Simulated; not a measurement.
# Dy2Ir2Si4, PBE: a self-consistent calculation at fixed positions

Program: an electronic-structure code (development build), plane waves with its own PAW datasets. The cell is a known structure type with other elements put in, then strained and with its atoms displaced. It was generated, and needn't be a real material.

## Input

Lengths are in Å, energies in eV and positions fractional. Keys for the starting density, mixing and convergence are left out.

```yaml
crystal:
  lattice:
    - [4.086038, 0.065458, 0.032596]
    - [1.915416, -8.483426, -0.271922]
    - [-0.032216, -0.146127, -4.160356]
  atoms:
    - { symbol: Dy, position: [0.131536, 0.809845, 0.771119] }
    - { symbol: Dy, position: [0.935186, 0.21114, 0.272917] }
    - { symbol: Ir, position: [0.340683, 0.379956, 0.69188] }
    - { symbol: Ir, position: [0.683049, 0.641954, 0.199778] }
    - { symbol: Si, position: [0.71627, 0.492907, 0.728001] }
    - { symbol: Si, position: [0.275882, 0.498491, 0.282463] }
    - { symbol: Si, position: [0.505765, 0.086484, 0.792834] }
    - { symbol: Si, position: [0.566791, 0.912279, 0.267612] }
kpoints:
  mp_grid: { grid: [5, 2, 4], shift: [0.0, 0.0, 0.0] }
magnetization:
  spin_polarized: false
scf:
  occupations: { method: fermi_dirac }
  lower_state_search: "off"
hamiltonian:
  pseudopotentials: { kind: paw }
  xc: pbe
basis:
  ecutwfc: 420
```

## Result

- Free energy: -47620.5648 eV per cell, -5952.5706 eV per atom (its zero depends on the PAW datasets)
- Energy extrapolated to zero smearing: -47619.7896 eV per cell
- Valence electrons: 90
- k-points at the start of the run: 22
- Spin: not polarised

Electrons near each atom are the smooth valence density's integral over a sphere (radii in Å: Dy 1.40, Ir 1.40, Si 1.40). The spheres may overlap, only waves up to 11 Å⁻¹ are summed, and the values aren't ionic charges.

| Atom | Electrons |
|---|---|
| Dy 1 | 17.91 |
| Dy 2 | 17.89 |
| Ir 3 | 16.90 |
| Ir 4 | 16.40 |
| Si 5 | 4.60 |
| Si 6 | 4.97 |
| Si 7 | 3.41 |
| Si 8 | 3.55 |

Long-wave Fourier components of the smooth valence density, as its integral over the cell times exp(-iG·r), in electrons:

| h k l | d, Å | Re | Im |
|---|---|---|---|
| 0 1 0 | 8.498 | -11.1 | 0.58 |
| 0 2 0 | 4.249 | -20.6 | 3.85 |
| 0 0 1 | 4.153 | -1.18 | -0.22 |
| 1 0 0 | 3.999 | 7.60 | -3.39 |
| 1 1 0 | 3.944 | 12.4 | -4.49 |
| 0 1 1 | 3.836 | -6.97 | 10.3 |
| 0 1 -1 | 3.634 | 10.7 | 8.46 |
| 1 -1 0 | 3.362 | 11.8 | 1.58 |
| 1 2 0 | 3.267 | 8.80 | -1.00 |
| 0 2 1 | 3.077 | -32.7 | -0.61 |
| 1 0 -1 | 2.925 | -28.3 | 8.10 |
| 0 2 -1 | 2.873 | 29.4 | -9.25 |
| 1 1 1 | 2.863 | -30.0 | 2.72 |
| 1 1 -1 | 2.857 | 29.1 | -10.8 |

This state isn't known to be the ground state.
